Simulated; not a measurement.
# Rb2O2Co, a composed functional: a self-consistent calculation at fixed positions

Program: an electronic-structure code (development build), plane waves with its own PAW datasets. The cell is a known structure type with other elements put in, then strained and with its atoms displaced. It was generated, and needn't be a real material.

## Input

Lengths are in Å, energies in eV and positions fractional. Keys for the starting density, mixing and convergence are left out.

```yaml
crystal:
  lattice:
    - [0.085168, 3.933103, 0.012094]
    - [4.004494, 0.085168, -0.125413]
    - [2.242704, 1.990054, -6.904624]
  atoms:
    - { symbol: Rb, position: [0.36848, 0.322093, 0.30238], spin: 0.0 }
    - { symbol: Rb, position: [0.637532, 0.647594, 0.674504], spin: 0.0 }
    - { symbol: O, position: [0.106061, 0.1238, 0.769631], spin: 0.0 }
    - { symbol: O, position: [0.88493, 0.881989, 0.255417], spin: 0.0 }
    - { symbol: Co, position: [0.98942, 0.017138, 0.996536], spin: 3.0 }
kpoints:
  mp_grid: { grid: [3, 3, 2], shift: [0, 0, 0] }
magnetization:
  spin_polarized: true
scf:
  occupations: { method: cold, width: 0.0486 }
hamiltonian:
  pseudopotentials: { kind: paw }
  xc: { exchange: pbe, correlation: pbe, exx: { coeff: 0.202 } }
basis:
  ecutwfc: 420
```

## Result

The hybrid ran on the mesh above. Its free energy and density were then corrected to a 5×5×3 mesh, by adding the change that a PBE run showed between the two meshes.

- Free energy: -12798.2881 eV per cell, -2559.6576 eV per atom (its zero depends on the PAW datasets)
- Valence electrons: 47
- k-points at the start of the run: 10
- Spin: collinear
- Total spin moment of the cell: about 3.0 μB

Electrons near each atom are the smooth valence density's integral over a sphere (radii in Å: Rb 1.40, O 0.95, Co 1.39). The spheres may overlap, only waves up to 11 Å⁻¹ are summed, and the values aren't ionic charges. The spin moments are the program's own, from other spheres that don't overlap.

| Atom | Electrons | Spin moment, μB |
|---|---|---|
| Rb 1 | 7.51 | 0.00 |
| Rb 2 | 7.50 | 0.00 |
| O 3 | 5.86 | 0.24 |
| O 4 | 5.66 | 0.21 |
| Co 5 | 17.89 | 2.12 |

Long-wave Fourier components of the smooth valence density, as its integral over the cell times exp(-iG·r), in electrons:

| h k l | d, Å | Re | Im |
|---|---|---|---|
| 0 0 1 | 6.838 | 10.5 | -0.20 |
| 0 1 1 | 3.900 | 15.0 | -3.01 |
| 1 0 0 | 3.785 | 14.5 | 1.29 |
| 0 1 0 | 3.775 | 15.6 | -2.11 |
| 1 0 1 | 3.770 | 16.0 | 0.58 |
| 0 0 2 | 3.419 | -3.38 | 1.20 |
| 0 1 2 | 3.099 | 14.8 | 2.27 |
| 1 0 -1 | 2.988 | 14.7 | -0.74 |
| 1 0 2 | 2.965 | 14.0 | 3.22 |
| 0 1 -1 | 2.919 | 14.2 | -1.77 |
| 1 1 1 | 2.865 | 28.6 | 0.31 |
| 1 -1 0 | 2.744 | 27.4 | 1.63 |
| 1 1 2 | 2.678 | 7.98 | -0.69 |
| 1 1 0 | 2.608 | 10.3 | -0.63 |

This state isn't known to be the ground state.
